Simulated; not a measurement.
# H6Cs2Be2, PBE: a self-consistent calculation at fixed positions

Program: an electronic-structure code (development build), plane waves with its own PAW datasets. The cell is strained, with displaced atoms. It was generated, and needn't be a real material.

## Input

Lengths are in Å, energies in eV and positions fractional. Keys for the starting density, mixing and convergence are left out.

```yaml
crystal:
  lattice:
    - [5.13392, -0.000588, 0.00127]
    - [-0.000685, 5.980078, -0.000318]
    - [-2.43608, -0.000121, 7.515712]
  atoms:
    - { symbol: H, position: [0.900301, 0.237705, 0.627976] }
    - { symbol: H, position: [0.099795, 0.764246, 0.365355] }
    - { symbol: Cs, position: [0.198161, 0.767838, 0.777609] }
    - { symbol: Cs, position: [0.792925, 0.255696, 0.218869] }
    - { symbol: H, position: [0.694894, 0.477392, 0.821113] }
    - { symbol: H, position: [0.301503, 0.955626, 0.179345] }
    - { symbol: H, position: [0.303892, 0.561043, 0.174744] }
    - { symbol: H, position: [0.674929, 0.069573, 0.803886] }
    - { symbol: Be, position: [0.754831, 0.249492, 0.762824] }
    - { symbol: Be, position: [0.242336, 0.741458, 0.240432] }
kpoints:
  mp_grid: { grid: [4, 3, 3], shift: [0.0, 0.5, 0.5] }
magnetization:
  spin_polarized: false
scf:
  occupations: { method: fermi_dirac }
  lower_state_search: "off"
hamiltonian:
  pseudopotentials: { kind: paw }
  xc: pbe
basis:
  ecutwfc: 420
```

## Result

- Free energy: -11623.0083 eV per cell, -1162.3008 eV per atom (its zero depends on the PAW datasets)
- Energy extrapolated to zero smearing: -11623.0083 eV per cell
- Valence electrons: 28
- k-points at the start of the run: 19
- Spin: not polarised

Electrons near each atom are the smooth valence density's integral over a sphere (radii in Å: H 0.66, Cs 1.40, Be 1.31). The spheres may overlap, only waves up to 11 Å⁻¹ are summed, and the values aren't ionic charges.

| Atom | Electrons |
|---|---|
| H 1 | 0.67 |
| H 2 | 0.69 |
| Cs 3 | 6.68 |
| Cs 4 | 6.68 |
| H 5 | 0.67 |
| H 6 | 0.69 |
| H 7 | 0.75 |
| H 8 | 0.77 |
| Be 9 | 2.28 |
| Be 10 | 2.36 |

Long-wave Fourier components of the smooth valence density, as its integral over the cell times exp(-iG·r), in electrons:

| h k l | d, Å | Re | Im |
|---|---|---|---|
| 0 0 1 | 7.516 | 3.19 | 0.05 |
| 0 1 0 | 5.980 | 0.55 | 0.05 |
| 1 0 0 | 4.884 | 3.64 | 0.01 |
| 1 0 -1 | 4.832 | -5.11 | -0.10 |
| 0 1 -1 | 4.680 | 5.75 | -0.78 |
| 0 1 1 | 4.679 | -6.12 | 0.75 |
| 1 -1 0 | 3.783 | -12.1 | -1.00 |
| 1 1 0 | 3.782 | 12.4 | -0.41 |
| 1 -1 -1 | 3.759 | -3.42 | -0.53 |
| 0 0 2 | 3.758 | -12.5 | -0.34 |
| 1 1 -1 | 3.758 | 2.72 | -0.13 |
| 1 0 1 | 3.618 | 0.94 | 0.01 |
| 1 0 -2 | 3.554 | -2.64 | -0.05 |
| 0 1 -2 | 3.182 | 2.77 | -0.11 |

This state isn't known to be the ground state.
